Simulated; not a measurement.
# Ru3Zr3Si3, PBE: a self-consistent calculation at fixed positions

Program: an electronic-structure code (development build), plane waves with its own PAW datasets. The cell is strained, with displaced atoms. It was generated, and needn't be a real material.

## Input

Lengths are in Å, energies in eV and positions fractional. Keys for the starting density, mixing and convergence are left out.

```yaml
crystal:
  lattice:
    - [3.412266, 5.92634, 0.011353]
    - [-3.484827, 5.968234, -0.034592]
    - [0.02524, -0.007371, 3.764275]
  atoms:
    - { symbol: Ru, position: [0.242101, 0.755008, 0.986802] }
    - { symbol: Ru, position: [0.749339, 0.981904, 0.021047] }
    - { symbol: Ru, position: [0.003174, 0.259159, 0.976244] }
    - { symbol: Zr, position: [0.578169, 0.414114, 0.516506] }
    - { symbol: Zr, position: [0.425101, 0.995281, 0.507605] }
    - { symbol: Zr, position: [0.002315, 0.580707, 0.497061] }
    - { symbol: Si, position: [0.013804, 0.997742, 0.472393] }
    - { symbol: Si, position: [0.339962, 0.344969, 0.021814] }
    - { symbol: Si, position: [0.660548, 0.675483, 0.005384] }
kpoints:
  mp_grid: { grid: [3, 3, 5], shift: [0.0, 0.5, 0.0] }
magnetization:
  spin_polarized: false
scf:
  occupations: { method: fermi_dirac }
  lower_state_search: "off"
hamiltonian:
  pseudopotentials: { kind: paw }
  xc: pbe
basis:
  ecutwfc: 420
```

## Result

- Free energy: -32102.5684 eV per cell, -3566.9520 eV per atom (its zero depends on the PAW datasets)
- Energy extrapolated to zero smearing: -32102.4693 eV per cell
- Valence electrons: 96
- k-points at the start of the run: 23
- Spin: not polarised

Electrons near each atom are the smooth valence density's integral over a sphere (radii in Å: Ru 1.40, Zr 1.40, Si 1.40). The spheres may overlap, only waves up to 11 Å⁻¹ are summed, and the values aren't ionic charges.

| Atom | Electrons |
|---|---|
| Ru 1 | 15.21 |
| Ru 2 | 15.17 |
| Ru 3 | 15.11 |
| Zr 4 | 10.01 |
| Zr 5 | 10.03 |
| Zr 6 | 10.02 |
| Si 7 | 3.68 |
| Si 8 | 3.67 |
| Si 9 | 3.69 |

Long-wave Fourier components of the smooth valence density, as its integral over the cell times exp(-iG·r), in electrons:

| h k l | d, Å | Re | Im |
|---|---|---|---|
| 0 1 0 | 5.998 | 6.28 | 1.87 |
| 1 1 0 | 5.947 | 4.16 | 0.82 |
| 1 0 0 | 5.935 | 6.80 | -0.48 |
| 0 0 1 | 3.764 | 13.8 | 1.50 |
| 1 2 0 | 3.455 | -16.6 | 9.28 |
| 1 -1 0 | 3.448 | -14.1 | 8.80 |
| 2 1 0 | 3.419 | -14.7 | -11.4 |
| 0 1 -1 | 3.208 | 10.7 | 2.99 |
| 1 0 1 | 3.192 | 14.7 | 0.38 |
| 1 1 -1 | 3.186 | 7.33 | -1.35 |
| 1 1 1 | 3.175 | 13.6 | 1.15 |
| 0 1 1 | 3.169 | 12.9 | -0.39 |
| 1 0 -1 | 3.165 | 10.8 | -0.62 |
| 0 2 0 | 2.999 | 1.88 | 4.69 |

This state isn't known to be the ground state.
